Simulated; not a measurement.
# As3Nb5Pd4, r2SCAN: a self-consistent calculation at fixed positions

Program: an electronic-structure code (development build), plane waves with its own PAW datasets. The cell is a crystal's, with a point defect. It was generated, and needn't be a real material.

## Input

Lengths are in Å, energies in eV and positions fractional. Keys for the starting density, mixing and convergence are left out.

```yaml
crystal:
  lattice:
    - [0.01347, -0.005439, 3.811959]
    - [5.31419, -5.27095, 1.932059]
    - [5.092522, 5.062752, -1.894903]
  atoms:
    - { symbol: As, position: [0.08033, 0.702237, 0.798321] }
    - { symbol: As, position: [0.716642, 0.168158, 0.676891] }
    - { symbol: As, position: [0.919439, 0.312898, 0.190879] }
    - { symbol: Nb, position: [0.375858, 0.939297, 0.704842] }
    - { symbol: Nb, position: [0.309131, 0.316963, 0.926922] }
    - { symbol: Nb, position: [0.625886, 0.074365, 0.310602] }
    - { symbol: Nb, position: [0.692561, 0.689611, 0.081218] }
    - { symbol: Pd, position: [0.125043, 0.289864, 0.534083] }
    - { symbol: Pd, position: [0.391344, 0.507612, 0.296595] }
    - { symbol: Pd, position: [0.907042, 0.695107, 0.496427] }
    - { symbol: Pd, position: [0.612413, 0.505803, 0.688821] }
    - { symbol: Nb, position: [0.032219, 0.98422, 0.017693] }
kpoints:
  mp_grid: { grid: [5, 3, 3], shift: [0.0, 0.0, 0.5] }
magnetization:
  spin_polarized: false
scf:
  occupations: { method: fermi_dirac }
  lower_state_search: "off"
hamiltonian:
  pseudopotentials: { kind: paw }
  xc: r2scan
basis:
  ecutwfc: 500
```

## Result

- Free energy: -65357.3787 eV per cell, -5446.4482 eV per atom (its zero depends on the PAW datasets)
- Energy extrapolated to zero smearing: -65357.2339 eV per cell
- Valence electrons: 182
- k-points at the start of the run: 23
- Spin: not polarised

Electrons near each atom are the smooth valence density's integral over a sphere (radii in Å: As 1.40, Nb 1.40, Pd 1.40). The spheres may overlap, only waves up to 11 Å⁻¹ are summed, and the values aren't ionic charges.

| Atom | Electrons |
|---|---|
| As 1 | 14.84 |
| As 2 | 14.87 |
| As 3 | 14.58 |
| Nb 4 | 11.38 |
| Nb 5 | 11.22 |
| Nb 6 | 11.17 |
| Nb 7 | 11.14 |
| Pd 8 | 17.80 |
| Pd 9 | 17.48 |
| Pd 10 | 17.58 |
| Pd 11 | 17.60 |
| Nb 12 | 11.36 |

Long-wave Fourier components of the smooth valence density, as its integral over the cell times exp(-iG·r), in electrons:

| h k l | d, Å | Re | Im |
|---|---|---|---|
| 0 1 0 | 7.478 | -22.2 | -10.2 |
| 0 0 1 | 7.184 | -16.6 | 13.9 |
| 0 1 1 | 5.200 | 2.52 | 11.4 |
| 0 1 -1 | 5.161 | 18.6 | -0.40 |
| 0 2 0 | 3.739 | -11.0 | -11.2 |
| 0 0 2 | 3.592 | -15.1 | -17.9 |
| 1 1 0 | 3.587 | 1.09 | 7.04 |
| 1 1 -1 | 3.579 | 13.0 | -9.30 |
| 1 0 0 | 3.573 | 7.92 | 7.44 |
| 1 0 -1 | 3.571 | -3.65 | -5.10 |
| 0 2 1 | 3.327 | 8.22 | 2.57 |
| 0 2 -1 | 3.306 | 0.29 | 18.6 |
| 0 1 2 | 3.247 | -2.19 | 3.60 |
| 0 1 -2 | 3.228 | 18.3 | 5.80 |

This state isn't known to be the ground state.
